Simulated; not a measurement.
# Ag3MgS, a composed functional: a self-consistent calculation at fixed positions

Program: an electronic-structure code (development build), plane waves with its own PAW datasets. The cell is a known structure type with other elements put in, then strained and with its atoms displaced. It was generated, and needn't be a real material.

## Input

Lengths are in Å, energies in eV and positions fractional. Keys for the starting density, mixing and convergence are left out.

```yaml
crystal:
  lattice:
    - [4.657335, 0.014204, 0.051894]
    - [0.014204, 4.506581, 0.089669]
    - [0.051894, 0.089669, 4.485224]
  atoms:
    - { symbol: Ag, position: [0.48688, 0.434619, 0.067356] }
    - { symbol: Ag, position: [0.070816, 0.56739, 0.367079] }
    - { symbol: Ag, position: [0.332284, 0.051786, 0.535307] }
    - { symbol: Mg, position: [0.021045, 0.973294, 0.94873] }
    - { symbol: S, position: [0.560369, 0.513748, 0.526915] }
kpoints:
  mp_grid: { grid: [4, 4, 4], shift: [0.5, 0.5, 0.5] }
magnetization:
  spin_polarized: false
scf:
  occupations: { method: fermi_dirac }
  lower_state_search: "off"
hamiltonian:
  pseudopotentials: { kind: paw }
  xc:
    exchange: { pbe: { weight: 1.0, kappa: 0.976, mu: 0.1826 } }
    correlation: lyp
basis:
  ecutwfc: 420
```

## Result

- Free energy: -25495.5847 eV per cell, -5099.1169 eV per atom (its zero depends on the PAW datasets)
- Energy extrapolated to zero smearing: -25495.5553 eV per cell
- Valence electrons: 73
- k-points at the start of the run: 32
- Spin: not polarised

Electrons near each atom are the smooth valence density's integral over a sphere (radii in Å: Ag 1.40, Mg 1.40, S 1.32). The spheres may overlap, only waves up to 11 Å⁻¹ are summed, and the values aren't ionic charges.

| Atom | Electrons |
|---|---|
| Ag 1 | 18.47 |
| Ag 2 | 18.40 |
| Ag 3 | 18.34 |
| Mg 4 | 9.06 |
| S 5 | 5.79 |

Long-wave Fourier components of the smooth valence density, as its integral over the cell times exp(-iG·r), in electrons:

| h k l | d, Å | Re | Im |
|---|---|---|---|
| 1 0 0 | 4.656 | -4.88 | -21.4 |
| 0 1 0 | 4.504 | -9.72 | -3.05 |
| 0 0 1 | 4.482 | -7.75 | -11.2 |
| 1 0 1 | 3.266 | -6.20 | 8.98 |
| 1 1 0 | 3.246 | 3.18 | 6.45 |
| 0 1 1 | 3.242 | -3.18 | 15.1 |
| 1 -1 0 | 3.228 | 6.58 | -20.1 |
| 1 0 -1 | 3.193 | -2.18 | 15.0 |
| 0 1 -1 | 3.115 | -7.82 | -21.5 |
| 1 1 1 | 2.686 | 37.8 | 9.65 |
| 1 -1 -1 | 2.636 | 21.7 | 0.18 |
| 1 -1 1 | 2.604 | 25.2 | 11.8 |
| 1 1 -1 | 2.575 | 16.0 | 5.58 |
| 2 0 0 | 2.328 | 18.2 | -0.30 |

This state isn't known to be the ground state.
